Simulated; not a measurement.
# O2, PBE: a self-consistent calculation at fixed positions

Program: an electronic-structure code (development build), plane waves with its own PAW datasets. The system is an isolated atom, molecule or cluster in a periodic box.

## Input

Lengths are in Å, energies in eV and positions fractional. Keys for the starting density, mixing and convergence are left out.

```yaml
crystal:
  lattice:
    - [7.597415, 0.0, 0.0]
    - [0.0, 9.669444, 0.0]
    - [0.0, 0.0, 8.289357]
  atoms:
    - { symbol: O, position: [0.505593, 0.255667, 0.095102] }
    - { symbol: O, position: [0.557474, 0.37725, 0.141793] }
kpoints:
  mp_grid: { grid: [1, 1, 1], shift: [0.0, 0.0, 0.0] }
magnetization:
  spin_polarized: false
scf:
  occupations: { method: fermi_dirac }
  lower_state_search: "off"
hamiltonian:
  pseudopotentials: { kind: paw }
  xc: pbe
basis:
  ecutwfc: 420
```

## Result

- Free energy: -1128.8922 eV per cell, -564.4461 eV per atom (its zero depends on the PAW datasets)
- Energy extrapolated to zero smearing: -1128.7536 eV per cell
- Valence electrons: 12
- k-points at the start of the run: 1
- Spin: not polarised

Electrons near each atom are the smooth valence density's integral over a sphere (radii in Å: O 0.95). The spheres may overlap, only waves up to 11 Å⁻¹ are summed, and the values aren't ionic charges.

| Atom | Electrons |
|---|---|
| O 1 | 5.63 |
| O 2 | 5.63 |

Long-wave Fourier components of the smooth valence density, as its integral over the cell times exp(-iG·r), in electrons:

| h k l | d, Å | Re | Im |
|---|---|---|---|
| 0 1 0 | 9.669 | -4.35 | -9.80 |
| 0 0 1 | 8.289 | 8.30 | -7.65 |
| 1 0 0 | 7.597 | -10.9 | 2.20 |
| 0 1 1 | 6.293 | -8.71 | -3.77 |
| 0 1 -1 | 6.293 | 3.43 | -10.1 |
| 1 1 0 | 5.974 | 5.38 | 7.60 |
| 1 -1 0 | 5.974 | 2.32 | -10.4 |
| 1 0 1 | 5.601 | -6.02 | 8.29 |
| 1 0 -1 | 5.601 | -9.19 | -5.59 |
| 1 1 1 | 4.846 | 7.80 | 1.67 |
| 1 1 -1 | 4.846 | -1.23 | 9.49 |
| 1 -1 1 | 4.846 | -5.19 | -8.97 |
| 1 -1 -1 | 4.846 | 7.96 | -5.53 |
| 0 2 0 | 4.835 | -5.01 | 5.53 |

This state isn't known to be the ground state.
